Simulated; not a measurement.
# Br2N2Hf2, r2SCAN: a self-consistent calculation at fixed positions

Program: an electronic-structure code (development build), plane waves with its own PAW datasets. The cell is a slab in vacuum. It was generated, and needn't be a real material.

## Input

Lengths are in Å, energies in eV and positions fractional. Keys for the starting density, mixing and convergence are left out.

```yaml
crystal:
  lattice:
    - [4.101188, 0.0, 0.0]
    - [0.008071, 8.639994, 0.0]
    - [0.0, 0.0, 18.9278912]
  atoms:
    - { symbol: Br, position: [0.261313, 0.663589, 0.44907274] }
    - { symbol: Br, position: [0.759048, 0.34068, 0.54884254] }
    - { symbol: "N", position: [0.217388, 0.068466, 0.4573434] }
    - { symbol: "N", position: [0.791129, 0.960455, 0.55092726] }
    - { symbol: Hf, position: [0.300159, 0.930925, 0.54827688] }
    - { symbol: Hf, position: [0.763039, 0.094073, 0.45251193] }
kpoints:
  mp_grid: { grid: [5, 2, 1], shift: [0.5, 0.0, 0.0] }
magnetization:
  spin_polarized: false
scf:
  occupations: { method: cold, width: 0.0106 }
  lower_state_search: "off"
hamiltonian:
  pseudopotentials: { kind: paw }
  xc: r2scan
efield:
  axis: 3
  dipole_correction: true
  amplitude: -0.276
basis:
  ecutwfc: 500
```

## Result

- Free energy: -37825.7425 eV per cell, -6304.2904 eV per atom (its zero depends on the PAW datasets)
- Energy extrapolated to zero smearing: -37825.7425 eV per cell
- Valence electrons: 76
- k-points at the start of the run: 6
- Spin: not polarised

Electrons near each atom are the smooth valence density's integral over a sphere (radii in Å: Br 1.40, N 1.02, Hf 1.40). The spheres may overlap, only waves up to 11 Å⁻¹ are summed, and the values aren't ionic charges.

| Atom | Electrons |
|---|---|
| Br 1 | 5.99 |
| Br 2 | 6.03 |
| N 3 | 5.07 |
| N 4 | 4.97 |
| Hf 5 | 24.09 |
| Hf 6 | 24.20 |

Long-wave Fourier components of the smooth valence density, as the integral over the cell of the density times exp(-iG·r), in electrons:

| h k l | d, Å | Re | Im |
|---|---|---|---|
| 0 0 1 | 18.928 | -71.6 | 0.35 |
| 0 0 2 | 9.464 | 59.5 | -0.58 |
| 0 1 0 | 8.640 | 44.4 | -4.01 |
| 0 1 1 | 7.860 | -46.3 | 4.84 |
| 0 1 -1 | 7.860 | -37.8 | 2.89 |
| 0 1 2 | 6.381 | 43.8 | -5.17 |
| 0 1 -2 | 6.381 | 27.3 | -1.70 |
| 0 0 3 | 6.309 | -42.0 | 0.61 |
| 0 1 3 | 5.095 | -37.5 | 4.90 |
| 0 1 -3 | 5.095 | -14.3 | 0.66 |
| 0 0 4 | 4.732 | 22.4 | -0.44 |
| 0 2 0 | 4.320 | 23.8 | -4.49 |
| 0 2 1 | 4.212 | -36.8 | 6.53 |
| 0 2 -1 | 4.212 | -8.38 | 2.08 |

This state isn't known to be the ground state.
